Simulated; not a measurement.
# H4Dy2Fe2, RPBE: a self-consistent calculation at fixed positions

Program: an electronic-structure code (development build), plane waves with its own PAW datasets. The cell is a known structure type with other elements put in, at an estimated volume. It was generated, and needn't be a real material.

## Input

Lengths are in Å, energies in eV and positions fractional. Keys for the starting density, mixing and convergence are left out.

```yaml
crystal:
  lattice:
    - [5.200032, 0.0, 0.0]
    - [-0.636739, 5.148661, 0.0]
    - [0.0, 0.0, 3.131285]
  atoms:
    - { symbol: H, position: [0.0, 0.0, 0.0] }
    - { symbol: Dy, position: [0.274, 0.231, 0.5] }
    - { symbol: Dy, position: [0.726, 0.769, 0.5] }
    - { symbol: H, position: [0.5, 0.0, 0.0] }
    - { symbol: H, position: [0.0, 0.5, 0.5] }
    - { symbol: H, position: [0.5, 0.5, 0.0] }
    - { symbol: Fe, position: [0.2, 0.736, 0.0] }
    - { symbol: Fe, position: [0.8, 0.264, 0.0] }
kpoints:
  mp_grid: { grid: [4, 4, 6], shift: [0.0, 0.5, 0.5] }
magnetization:
  spin_polarized: false
scf:
  occupations: { method: methfessel_paxton, width: 0.0792 }
  lower_state_search: "off"
hamiltonian:
  pseudopotentials: { kind: paw }
  xc: rpbe
basis:
  ecutwfc: 420
```

## Result

- Free energy: -30259.8440 eV per cell, -3782.4805 eV per atom (its zero depends on the PAW datasets)
- Energy extrapolated to zero smearing: -30259.8387 eV per cell
- Valence electrons: 76
- k-points at the start of the run: 24
- Spin: not polarised

Electrons near each atom are the smooth valence density's integral over a sphere (radii in Å: H 0.66, Dy 1.40, Fe 1.40). The spheres may overlap, only waves up to 11 Å⁻¹ are summed, and the values aren't ionic charges.

| Atom | Electrons |
|---|---|
| H 1 | 0.71 |
| Dy 2 | 18.09 |
| Dy 3 | 18.09 |
| H 4 | 0.67 |
| H 5 | 0.63 |
| H 6 | 0.66 |
| Fe 7 | 15.59 |
| Fe 8 | 15.59 |

Long-wave Fourier components of the smooth valence density, as its integral over the cell times exp(-iG·r), in electrons:

| h k l | d, Å | Re | Im |
|---|---|---|---|
| 1 0 0 | 5.161 | 3.76 | 0.00 |
| 0 1 0 | 5.149 | 1.49 | 0.00 |
| 1 -1 0 | 3.892 | 3.26 | 0.00 |
| 1 1 0 | 3.440 | -5.02 | 0.00 |
| 0 0 1 | 3.131 | -1.33 | 0.00 |
| 1 0 1 | 2.677 | 8.86 | 0.00 |
| 1 0 -1 | 2.677 | 8.86 | 0.00 |
| 0 1 1 | 2.675 | -3.43 | 0.00 |
| 0 1 -1 | 2.675 | -3.43 | 0.00 |
| 2 0 0 | 2.580 | -35.9 | 0.00 |
| 0 2 0 | 2.574 | -39.9 | 0.00 |
| 1 -1 1 | 2.440 | -38.9 | 0.00 |
| 1 -1 -1 | 2.440 | -38.9 | 0.00 |
| 2 -1 0 | 2.429 | -18.9 | 0.00 |

This state isn't known to be the ground state.
